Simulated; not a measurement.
# Al4Pd4, r2SCAN with spin-orbit coupling: a self-consistent calculation at fixed positions

Program: an electronic-structure code (development build), plane waves with its own PAW datasets. The cell is a known structure type with other elements put in, at an estimated volume. It was generated, and needn't be a real material.

## Input

Lengths are in Å, energies in eV and positions fractional. Keys for the starting density, mixing and convergence are left out.

```yaml
crystal:
  lattice:
    - [6.190974, 0.0, 0.0]
    - [0.0, 3.219987, 0.0]
    - [-0.335174, 0.0, 6.109812]
  atoms:
    - { symbol: Al, position: [0.318, 0.25, 0.9211] }
    - { symbol: Al, position: [0.682, 0.75, 0.0789] }
    - { symbol: Pd, position: [0.4737, 0.25, 0.3092], spin: 1, spin_axis: [-0.05478, 0.0, 0.9985] }
    - { symbol: Pd, position: [0.5263, 0.75, 0.6908], spin: 1, spin_axis: [-0.05478, 0.0, 0.9985] }
    - { symbol: Pd, position: [0.0076, 0.25, 0.1871], spin: 1, spin_axis: [-0.05478, 0.0, 0.9985] }
    - { symbol: Pd, position: [0.9924, 0.75, 0.8129], spin: 1, spin_axis: [-0.05478, 0.0, 0.9985] }
    - { symbol: Al, position: [0.8215, 0.25, 0.5492] }
    - { symbol: Al, position: [0.1785, 0.75, 0.4508] }
kpoints:
  mp_grid: { grid: [3, 6, 3], shift: [0.5, 0.5, 0.0] }
magnetization:
  noncollinear: true
  spin_orbit: true
scf:
  occupations: { method: fermi_dirac }
hamiltonian:
  pseudopotentials: { kind: paw_fr }
  xc: r2scan
basis:
  ecutwfc: 500
```

## Result

- Free energy: -30080.4419 eV per cell, -3760.0552 eV per atom (its zero depends on the PAW datasets)
- Energy extrapolated to zero smearing: -30080.3888 eV per cell
- Valence electrons: 84
- k-points at the start of the run: 15
- Spin: spinor wavefunctions, with every site's spin moment under 0.01 μB

Electrons near each atom are the smooth valence density's integral over a sphere (radii in Å: Al 1.40, Pd 1.40). The spheres may overlap, only waves up to 11 Å⁻¹ are summed, and the values aren't ionic charges.

| Atom | Electrons |
|---|---|
| Al 1 | 2.29 |
| Al 2 | 2.29 |
| Pd 3 | 17.56 |
| Pd 4 | 17.56 |
| Pd 5 | 17.58 |
| Pd 6 | 17.58 |
| Al 7 | 2.39 |
| Al 8 | 2.39 |

Long-wave Fourier components of the smooth valence density, as the integral over the cell of the density times exp(-iG·r), in electrons:

| h k l | d, Å | Re | Im |
|---|---|---|---|
| 1 0 0 | 6.182 | 0.49 | 0.00 |
| 0 0 1 | 6.110 | 0.40 | 0.00 |
| 1 0 -1 | 4.470 | 24.9 | 0.00 |
| 1 0 1 | 4.231 | 13.9 | 0.00 |
| 2 0 0 | 3.091 | 45.0 | 0.00 |
| 0 0 2 | 3.055 | -32.8 | 0.00 |
| 1 1 0 | 2.856 | -4.71 | 0.00 |
| 1 -1 0 | 2.856 | 4.71 | 0.00 |
| 0 1 1 | 2.849 | -40.9 | 0.00 |
| 0 1 -1 | 2.849 | 40.9 | 0.00 |
| 2 0 -1 | 2.821 | -3.44 | 0.00 |
| 1 0 -2 | 2.800 | -1.96 | 0.00 |
| 2 0 1 | 2.699 | 5.01 | 0.00 |
| 1 0 2 | 2.681 | 2.77 | 0.00 |

This state isn't known to be the ground state.
